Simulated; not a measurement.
# Pd3YbB, PBE +U: a self-consistent calculation at fixed positions

Program: an electronic-structure code (development build), plane waves with its own PAW datasets. The cell matches entry 1511301 of the Crystallography Open Database, at 1.005 times its volume per atom.

## Input

Lengths are in Å, energies in eV and positions fractional. Keys for the starting density, mixing and convergence are left out.

```yaml
crystal:
  lattice:
    - [4.0947663, 0.0, 0.0]
    - [0.0, 4.0947663, 0.0]
    - [0.0, 0.0, 4.0947663]
  atoms:
    - { symbol: Pd, position: [0.0, 0.5, 0.5] }
    - { symbol: Pd, position: [0.5, 0.0, 0.5] }
    - { symbol: Pd, position: [0.5, 0.5, 0.0] }
    - { symbol: Yb, position: [0.0, 0.0, 0.0] }
    - { symbol: B, position: [0.5, 0.5, 0.5] }
kpoints:
  mp_grid: { grid: [5, 5, 5], shift: [0.0, 0.0, 0.0] }
magnetization:
  spin_polarized: true
scf:
  occupations: { method: tetrahedron }
hamiltonian:
  pseudopotentials: { kind: paw }
  xc: pbe
  hubbard:
    projectors: all-electron-ortho-atomic
    sites: [{ species: Yb, l: f, u: 5.25, j: 0.63 }]
basis:
  ecutwfc: 420
```

## Result

- Free energy: -34870.9916 eV per cell, -6974.1983 eV per atom (its zero depends on the PAW datasets)
- Valence electrons: 81
- k-points at the start of the run: 10
- Spin: collinear, with every site's spin moment under 0.01 μB

Electrons near each atom are the smooth valence density's integral over a sphere (radii in Å: Pd 1.40, Yb 1.40, B 1.15). The spheres may overlap, only waves up to 11 Å⁻¹ are summed, and the values aren't ionic charges.

| Atom | Electrons |
|---|---|
| Pd 1 | 17.72 |
| Pd 2 | 17.72 |
| Pd 3 | 17.72 |
| Yb 4 | 22.38 |
| B 5 | 3.57 |

Eigenvalues of the Hubbard occupation matrices (spin up; spin down):

- Yb 4 4f: 0.99 0.99 0.99 0.99 0.99 0.99 1.00; 0.99 0.99 0.99 0.99 0.99 0.99 1.00

Long-wave Fourier components of the smooth valence density, as its integral over the cell times exp(-iG·r), in electrons:

| h k l | d, Å | Re | Im |
|---|---|---|---|
| 0 0 1 | 4.095 | 3.19 | 0.00 |
| 0 1 0 | 4.095 | 3.19 | 0.00 |
| 1 0 0 | 4.095 | 3.19 | 0.00 |
| 0 1 1 | 2.895 | 6.16 | 0.00 |
| 0 1 -1 | 2.895 | 6.16 | 0.00 |
| 1 0 1 | 2.895 | 6.16 | 0.00 |
| 1 0 -1 | 2.895 | 6.16 | 0.00 |
| 1 1 0 | 2.895 | 6.16 | 0.00 |
| 1 -1 0 | 2.895 | 6.16 | 0.00 |
| 1 1 1 | 2.364 | 40.8 | 0.00 |
| 1 1 -1 | 2.364 | 40.8 | 0.00 |
| 1 -1 1 | 2.364 | 40.8 | 0.00 |
| 1 -1 -1 | 2.364 | 40.8 | 0.00 |
| 0 0 2 | 2.047 | 35.7 | 0.00 |

This state isn't known to be the ground state.
